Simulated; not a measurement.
# Cu2Au4S8, r2SCAN: a self-consistent calculation at fixed positions

Program: an electronic-structure code (development build), plane waves with its own PAW datasets. The cell is a slab in vacuum. It was generated, and needn't be a real material.

## Input

Lengths are in Å, energies in eV and positions fractional. Keys for the starting density, mixing and convergence are left out.

```yaml
crystal:
  lattice:
    - [6.656626, 0.0, 0.0]
    - [-2.609316, -5.384583, 0.0]
    - [0.0, 0.0, 23.04446593]
  atoms:
    - { symbol: Cu, position: [0.087618, 0.552766, 0.41230654] }
    - { symbol: Cu, position: [0.279756, 0.70221, 0.57133923] }
    - { symbol: Au, position: [0.565122, 0.795941, 0.37573611] }
    - { symbol: Au, position: [0.745474, 0.90463, 0.53104182] }
    - { symbol: Au, position: [0.617144, 0.320418, 0.45456931] }
    - { symbol: Au, position: [0.817817, 0.431012, 0.61292371] }
    - { symbol: S, position: [0.415079, 0.57871, 0.47361407] }
    - { symbol: S, position: [0.59657, 0.702451, 0.63114789] }
    - { symbol: S, position: [0.748106, 0.501165, 0.36885212] }
    - { symbol: S, position: [0.946212, 0.651864, 0.51344419] }
    - { symbol: S, position: [0.307041, 0.992203, 0.40212406] }
    - { symbol: S, position: [0.47873, 0.098885, 0.54836781] }
    - { symbol: S, position: [0.862126, 0.111179, 0.43777447] }
    - { symbol: S, position: [0.038545, 0.271459, 0.58772175] }
kpoints:
  mp_grid: { grid: [3, 4, 1], shift: [0.5, 0.0, 0.0] }
magnetization:
  spin_polarized: false
scf:
  occupations: { method: cold, width: 0.0165 }
  lower_state_search: "off"
hamiltonian:
  pseudopotentials: { kind: paw }
  xc: r2scan
efield:
  axis: 3
  dipole_correction: true
basis:
  ecutwfc: 500
```

## Result

- Free energy: -73157.1242 eV per cell, -5225.5089 eV per atom (its zero depends on the PAW datasets)
- Energy extrapolated to zero smearing: -73157.1245 eV per cell
- Valence electrons: 162
- k-points at the start of the run: 7
- Spin: not polarised

Electrons near each atom are the smooth valence density's integral over a sphere (radii in Å: Cu 1.40, Au 1.40, S 1.32). The spheres may overlap, only waves up to 11 Å⁻¹ are summed, and the values aren't ionic charges.

| Atom | Electrons |
|---|---|
| Cu 1 | 18.40 |
| Cu 2 | 18.53 |
| Au 3 | 17.78 |
| Au 4 | 17.90 |
| Au 5 | 18.08 |
| Au 6 | 17.92 |
| S 7 | 5.26 |
| S 8 | 5.10 |
| S 9 | 5.37 |
| S 10 | 5.25 |
| S 11 | 5.19 |
| S 12 | 5.30 |
| S 13 | 5.32 |
| S 14 | 5.42 |

Long-wave Fourier components of the smooth valence density, as its integral over the cell times exp(-iG·r), in electrons:

| h k l | d, Å | Re | Im |
|---|---|---|---|
| 0 0 1 | 23.044 | -138 | -5.61 |
| 0 0 2 | 11.522 | 78.3 | 7.13 |
| 0 0 3 | 7.681 | -11.9 | -3.36 |
| 1 0 0 | 5.990 | -11.8 | 27.0 |
| 1 0 1 | 5.798 | 7.26 | -13.6 |
| 1 0 -1 | 5.798 | 11.3 | -30.0 |
| 0 0 4 | 5.761 | -33.9 | -3.37 |
| 0 1 0 | 5.385 | -26.3 | 25.6 |
| 1 -1 0 | 5.321 | -37.9 | 14.9 |
| 1 0 2 | 5.315 | -1.70 | -0.83 |
| 1 0 -2 | 5.315 | -6.72 | 21.2 |
| 0 1 1 | 5.243 | 24.5 | -22.5 |
| 0 1 -1 | 5.243 | 16.2 | -18.0 |
| 1 -1 1 | 5.185 | 35.0 | -13.9 |

This state isn't known to be the ground state.
